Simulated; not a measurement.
# Li5O5Sb, PBE with spin-orbit coupling: a self-consistent calculation at fixed positions

Program: an electronic-structure code (development build), plane waves with its own PAW datasets. The cell matches entry 1530019 of the Crystallography Open Database, at 1.032 times its volume per atom.

## Input

Lengths are in Å, energies in eV and positions fractional. Keys for the starting density, mixing and convergence are left out.

```yaml
crystal:
  lattice:
    - [0.0, 4.025672, 0.0]
    - [4.912855, -2.012836, 0.0]
    - [1.909274, 0.0, -5.532398]
  atoms:
    - { symbol: Li, position: [0.307, 0.614, 0.853] }
    - { symbol: Li, position: [0.693, 0.386, 0.147] }
    - { symbol: O, position: [0.1426, 0.2852, 0.1736] }
    - { symbol: O, position: [0.8574, 0.7148, 0.8264] }
    - { symbol: Sb, position: [0.0, 0.0, 0.0] }
    - { symbol: O, position: [0.1576, 0.3152, 0.686] }
    - { symbol: O, position: [0.8424, 0.6848, 0.314] }
    - { symbol: Li, position: [0.0, 0.0, 0.5] }
    - { symbol: Li, position: [0.286, 0.572, 0.346] }
    - { symbol: Li, position: [0.714, 0.428, 0.654] }
    - { symbol: O, position: [0.5, 0.0, 0.0] }
kpoints:
  mp_grid: { grid: [5, 4, 3], shift: [0.0, 0.0, 0.5] }
magnetization:
  noncollinear: true
  spin_orbit: true
scf:
  occupations: { method: methfessel_paxton, width: 0.0433 }
hamiltonian:
  pseudopotentials: { kind: paw_fr }
  xc: pbe
basis:
  ecutwfc: 420
```

## Result

- Free energy: -10355.5876 eV per cell, -941.4171 eV per atom (its zero depends on the PAW datasets)
- Energy extrapolated to zero smearing: -10355.5876 eV per cell
- Valence electrons: 60
- k-points at the start of the run: 31
- Spin: spinor wavefunctions, with every site's spin moment under 0.01 μB

Electrons near each atom are the smooth valence density's integral over a sphere (radii in Å: Li 1.40, O 0.95, Sb 1.40). The spheres may overlap, only waves up to 11 Å⁻¹ are summed, and the values aren't ionic charges.

| Atom | Electrons |
|---|---|
| Li 1 | 3.46 |
| Li 2 | 3.46 |
| O 3 | 5.76 |
| O 4 | 5.76 |
| Sb 5 | 13.98 |
| O 6 | 5.74 |
| O 7 | 5.74 |
| Li 8 | 3.34 |
| Li 9 | 3.45 |
| Li 10 | 3.45 |
| O 11 | 5.78 |

Long-wave Fourier components of the smooth valence density, as its integral over the cell times exp(-iG·r), in electrons:

| h k l | d, Å | Re | Im |
|---|---|---|---|
| 0 0 1 | 5.532 | 16.4 | 0.00 |
| 0 1 0 | 4.644 | 4.59 | 0.00 |
| 0 1 1 | 4.318 | 14.0 | 0.00 |
| 1 0 0 | 3.694 | 16.8 | 0.00 |
| 1 -1 0 | 3.694 | 16.8 | 0.00 |
| 1 0 1 | 3.274 | 3.32 | 0.00 |
| 1 -1 -1 | 3.274 | 3.32 | 0.00 |
| 0 1 -1 | 3.094 | 13.2 | 0.00 |
| 1 0 -1 | 2.903 | 1.93 | 0.00 |
| 1 -1 1 | 2.903 | 1.93 | 0.00 |
| 0 1 2 | 2.814 | 3.19 | 0.00 |
| 0 0 2 | 2.766 | 0.90 | 0.00 |
| 1 1 1 | 2.495 | 1.16 | 0.00 |
| 1 -2 -1 | 2.495 | 1.16 | 0.00 |

This state isn't known to be the ground state.
